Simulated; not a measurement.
# PLiS4Zn, a composed functional: a self-consistent calculation at fixed positions

Program: an electronic-structure code (development build), plane waves with its own PAW datasets. The cell is strained, with displaced atoms. It was generated, and needn't be a real material.

## Input

Lengths are in Å, energies in eV and positions fractional. Keys for the starting density, mixing and convergence are left out.

```yaml
crystal:
  lattice:
    - [0.047024, 5.719386, -0.013596]
    - [5.734662, 0.047024, 0.053816]
    - [2.849041, 2.893766, -4.394969]
  atoms:
    - { symbol: P, position: [0.730746, 0.253949, 0.498113] }
    - { symbol: Li, position: [0.499939, 0.476485, 0.012643] }
    - { symbol: S, position: [0.414746, 0.898709, 0.743201] }
    - { symbol: S, position: [0.054651, 0.118876, 0.296858] }
    - { symbol: S, position: [0.830807, 0.328409, 0.758847] }
    - { symbol: S, position: [0.631402, 0.56089, 0.26935] }
    - { symbol: Zn, position: [0.973802, 0.979988, 0.051004] }
kpoints:
  mp_grid: { grid: [4, 4, 4], shift: [0.5, 0.5, 0.5] }
magnetization:
  spin_polarized: false
scf:
  occupations: { method: fermi_dirac, width: 0.0256 }
  lower_state_search: "off"
hamiltonian:
  pseudopotentials: { kind: paw }
  xc: { exchange: { rpbe: 0.18, rpw86: 0.82 }, correlation: vwn5 }
basis:
  ecutwfc: 420
```

## Result

- Free energy: -8098.6523 eV per cell, -1156.9503 eV per atom (its zero depends on the PAW datasets)
- Energy extrapolated to zero smearing: -8098.6523 eV per cell
- Valence electrons: 44
- k-points at the start of the run: 32
- Spin: not polarised

Electrons near each atom are the smooth valence density's integral over a sphere (radii in Å: P 1.39, Li 1.40, S 1.32, Zn 1.40). The spheres may overlap, only waves up to 11 Å⁻¹ are summed, and the values aren't ionic charges.

| Atom | Electrons |
|---|---|
| P 1 | 5.68 |
| Li 2 | 3.14 |
| S 3 | 5.51 |
| S 4 | 5.61 |
| S 5 | 5.51 |
| S 6 | 5.66 |
| Zn 7 | 11.37 |

Long-wave Fourier components of the smooth valence density, as the integral over the cell of the density times exp(-iG·r), in electrons:

| h k l | d, Å | Re | Im |
|---|---|---|---|
| 0 1 0 | 4.851 | 8.31 | -4.86 |
| 1 0 1 | 4.811 | 7.71 | -6.78 |
| 1 0 0 | 4.789 | 6.78 | 8.08 |
| 0 1 1 | 4.767 | 6.93 | 3.71 |
| 0 0 1 | 4.415 | 6.95 | -3.03 |
| 1 1 1 | 4.083 | 8.57 | -1.54 |
| 1 -1 0 | 4.016 | 8.40 | -0.06 |
| 1 1 0 | 3.012 | 14.2 | -6.81 |
| 1 -1 1 | 2.996 | 10.1 | -12.8 |
| 1 1 2 | 2.983 | 11.0 | 7.52 |
| 1 -1 -1 | 2.946 | 10.6 | 12.6 |
| 0 2 1 | 2.867 | 2.63 | -1.86 |
| 2 0 1 | 2.859 | 2.71 | -0.68 |
| 0 1 -1 | 2.639 | 5.13 | 3.01 |

This state isn't known to be the ground state.
